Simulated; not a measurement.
# Rh2KIn9, a composed functional: a self-consistent calculation at fixed positions

Program: an electronic-structure code (development build), plane waves with its own PAW datasets. The cell is a known structure type with other elements put in, then strained and with its atoms displaced. It was generated, and needn't be a real material.

## Input

Lengths are in Å, energies in eV and positions fractional. Keys for the starting density, mixing and convergence are left out.

```yaml
crystal:
  lattice:
    - [4.491131, 7.906543, -0.081593]
    - [-4.512952, 7.919142, 0.02939]
    - [-0.053513, -0.014533, 4.316555]
  atoms:
    - { symbol: Rh, position: [0.683721, 0.6686, 0.011873] }
    - { symbol: Rh, position: [0.343467, 0.340841, 0.988061] }
    - { symbol: K, position: [0.001827, 0.00916, 0.969063] }
    - { symbol: In, position: [0.402753, 0.783077, 0.508522] }
    - { symbol: In, position: [0.211531, 0.200601, 0.486805] }
    - { symbol: In, position: [0.794262, 0.405448, 0.498451] }
    - { symbol: In, position: [0.576339, 0.216849, 0.499162] }
    - { symbol: In, position: [0.792751, 0.796271, 0.476922] }
    - { symbol: In, position: [0.211074, 0.584413, 0.535052] }
    - { symbol: In, position: [0.987803, 0.493684, 0.974554] }
    - { symbol: In, position: [0.497514, 0.505462, 0.996531] }
    - { symbol: In, position: [0.501765, 0.990593, 0.006582] }
kpoints:
  mp_grid: { grid: [3, 3, 4], shift: [0.5, 0.5, 0.5] }
magnetization:
  spin_polarized: false
scf:
  occupations: { method: fermi_dirac }
  lower_state_search: "off"
hamiltonian:
  pseudopotentials: { kind: paw }
  xc: { exchange: { rpbe: 0.31, b88: 0.69 }, correlation: vwn5 }
basis:
  ecutwfc: 420
```

## Result

- Free energy: -65532.0723 eV per cell, -5461.0060 eV per atom (its zero depends on the PAW datasets)
- Energy extrapolated to zero smearing: -65532.0174 eV per cell
- Valence electrons: 160
- k-points at the start of the run: 18
- Spin: not polarised

Electrons near each atom are the smooth valence density's integral over a sphere (radii in Å: Rh 1.40, K 1.40, In 1.40). The spheres may overlap, only waves up to 11 Å⁻¹ are summed, and the values aren't ionic charges.

| Atom | Electrons |
|---|---|
| Rh 1 | 16.45 |
| Rh 2 | 16.35 |
| K 3 | 7.82 |
| In 4 | 11.46 |
| In 5 | 11.44 |
| In 6 | 11.47 |
| In 7 | 11.48 |
| In 8 | 11.48 |
| In 9 | 11.49 |
| In 10 | 11.65 |
| In 11 | 11.61 |
| In 12 | 11.57 |

Long-wave Fourier components of the smooth valence density, as its integral over the cell times exp(-iG·r), in electrons:

| h k l | d, Å | Re | Im |
|---|---|---|---|
| 1 1 0 | 7.913 | -25.0 | -0.17 |
| 0 1 0 | 7.834 | -28.3 | 0.10 |
| 1 0 0 | 7.815 | -27.1 | 0.57 |
| 1 2 0 | 4.557 | 13.5 | -3.35 |
| 2 1 0 | 4.545 | 14.1 | -9.38 |
| 1 -1 0 | 4.501 | 15.9 | -1.06 |
| 0 0 1 | 4.316 | 4.25 | 2.90 |
| 2 2 0 | 3.956 | -0.45 | 2.35 |
| 0 2 0 | 3.917 | -2.80 | 1.39 |
| 2 0 0 | 3.908 | -3.81 | 5.78 |
| 1 0 -1 | 3.818 | -13.7 | 0.41 |
| 0 1 1 | 3.809 | -9.46 | -1.87 |
| 1 1 -1 | 3.799 | -9.21 | -3.80 |
| 1 1 1 | 3.778 | -14.4 | 2.08 |

This state isn't known to be the ground state.
